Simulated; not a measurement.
# OGe, PBE: a self-consistent calculation at fixed positions

Program: an electronic-structure code (development build), plane waves with its own PAW datasets. The system is an isolated atom, molecule or cluster in a periodic box.

## Input

Lengths are in Å, energies in eV and positions fractional. Keys for the starting density, mixing and convergence are left out.

```yaml
crystal:
  lattice:
    - [11.686837, 0.0, 0.0]
    - [0.0, 11.686837, 0.0]
    - [0.0, 0.0, 11.686837]
  atoms:
    - { symbol: O, position: [0.5, 0.5, 0.413231049], spin: 1.0 }
    - { symbol: Ge, position: [0.5, 0.5, 0.586768951], spin: 1.0 }
kpoints:
  mp_grid: { grid: [1, 1, 1], shift: [0.0, 0.0, 0.0] }
magnetization:
  spin_polarized: true
scf:
  occupations: { method: gaussian, width: 0.121 }
hamiltonian:
  pseudopotentials: { kind: paw }
  xc: pbe
basis:
  ecutwfc: 420
```

## Result

- Free energy: -4858.7190 eV per cell, -2429.3595 eV per atom (its zero depends on the PAW datasets)
- Energy extrapolated to zero smearing: -4858.7190 eV per cell
- Valence electrons: 20
- k-points at the start of the run: 1
- Spin: collinear, with every site's spin moment under 0.01 μB

Electrons near each atom are the smooth valence density's integral over a sphere (radii in Å: O 0.95, Ge 1.40). The spheres may overlap, only waves up to 11 Å⁻¹ are summed, and the values aren't ionic charges.

| Atom | Electrons |
|---|---|
| O 1 | 5.32 |
| Ge 2 | 12.42 |

Long-wave Fourier components of the smooth valence density, as its integral over the cell times exp(-iG·r), in electrons:

| h k l | d, Å | Re | Im |
|---|---|---|---|
| 0 0 1 | 11.687 | -16.6 | 3.52 |
| 0 1 0 | 11.687 | -19.4 | 0.00 |
| 1 0 0 | 11.687 | -19.4 | 0.00 |
| 0 1 1 | 8.264 | 16.1 | -3.44 |
| 0 1 -1 | 8.264 | 16.1 | 3.44 |
| 1 0 1 | 8.264 | 16.1 | -3.44 |
| 1 0 -1 | 8.264 | 16.1 | 3.44 |
| 1 1 0 | 8.264 | 18.9 | 0.00 |
| 1 -1 0 | 8.264 | 18.9 | 0.00 |
| 1 1 1 | 6.747 | -15.7 | 3.37 |
| 1 1 -1 | 6.747 | -15.7 | -3.37 |
| 1 -1 1 | 6.747 | -15.7 | 3.37 |
| 1 -1 -1 | 6.747 | -15.7 | -3.37 |
| 0 0 2 | 5.843 | 8.24 | -5.49 |

This state isn't known to be the ground state.
